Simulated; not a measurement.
# O2C3NH4I, a composed functional: a self-consistent calculation at fixed positions

Program: an electronic-structure code (development build), plane waves with its own PAW datasets. The system is an isolated atom, molecule or cluster in a periodic box.

## Input

Lengths are in Å, energies in eV and positions fractional. Keys for the starting density, mixing and convergence are left out.

```yaml
crystal:
  lattice:
    - [11.943379, 0.0, 0.0]
    - [0.0, 12.707586, 0.0]
    - [0.0, 0.0, 12.201879]
  atoms:
    - { symbol: O, position: [0.414299146, 0.519220127, 0.501092359] }
    - { symbol: C, position: [0.479919217, 0.610615331, 0.54445906] }
    - { symbol: C, position: [0.429013249, 0.439600227, 0.584034986] }
    - { symbol: O, position: [0.604770665, 0.59732325, 0.543242325] }
    - { symbol: C, position: [0.624163796, 0.599814589, 0.428817744] }
    - { symbol: "N", position: [0.657376336, 0.60201631, 0.33536509] }
    - { symbol: H, position: [0.45815587, 0.624609347, 0.629154214] }
    - { symbol: H, position: [0.452777122, 0.677980987, 0.496197839] }
    - { symbol: H, position: [0.466312862, 0.460917754, 0.66463491] }
    - { symbol: I, position: [0.547281656, 0.322019013, 0.515550107] }
    - { symbol: H, position: [0.342623664, 0.402850833, 0.598670319] }
kpoints:
  mp_grid: { grid: [1, 1, 1], shift: [0.0, 0.0, 0.0] }
magnetization:
  spin_polarized: false
scf:
  occupations: { method: methfessel_paxton, width: 0.0169 }
  lower_state_search: "off"
hamiltonian:
  pseudopotentials: { kind: paw }
  xc: { exchange: r2scan, correlation: pbe }
basis:
  ecutwfc: 500
```

## Result

- Free energy: -9863.9499 eV per cell, -896.7227 eV per atom (its zero depends on the PAW datasets)
- Energy extrapolated to zero smearing: -9863.9499 eV per cell
- Valence electrons: 50
- k-points at the start of the run: 1
- Spin: not polarised

Electrons near each atom are the smooth valence density's integral over a sphere (radii in Å: O 0.95, C 1.06, N 1.02, H 0.66, I 1.40). The spheres may overlap, only waves up to 11 Å⁻¹ are summed, and the values aren't ionic charges.

| Atom | Electrons |
|---|---|
| O 1 | 5.87 |
| C 2 | 4.60 |
| C 3 | 4.37 |
| O 4 | 5.84 |
| C 5 | 4.77 |
| N 6 | 5.13 |
| H 7 | 0.91 |
| H 8 | 0.90 |
| H 9 | 0.86 |
| I 10 | 15.10 |
| H 11 | 0.82 |

Long-wave Fourier components of the smooth valence density, as its integral over the cell times exp(-iG·r), in electrons:

| h k l | d, Å | Re | Im |
|---|---|---|---|
| 0 1 0 | 12.708 | -34.3 | -3.78 |
| 0 0 1 | 12.202 | -43.7 | 2.11 |
| 1 0 0 | 11.943 | -41.3 | 8.68 |
| 0 1 1 | 8.801 | 33.6 | 3.81 |
| 0 1 -1 | 8.801 | 25.4 | 6.52 |
| 1 1 0 | 8.703 | 25.9 | 0.94 |
| 1 -1 0 | 8.703 | 29.6 | -9.85 |
| 1 0 1 | 8.535 | 41.7 | -10.0 |
| 1 0 -1 | 8.535 | 31.9 | -2.87 |
| 1 1 1 | 7.085 | -30.6 | 1.52 |
| 1 1 -1 | 7.085 | -17.4 | -7.92 |
| 1 -1 1 | 7.085 | -26.2 | 9.15 |
| 1 -1 -1 | 7.085 | -23.1 | 8.58 |
| 0 2 0 | 6.354 | 4.25 | -3.90 |

This state isn't known to be the ground state.
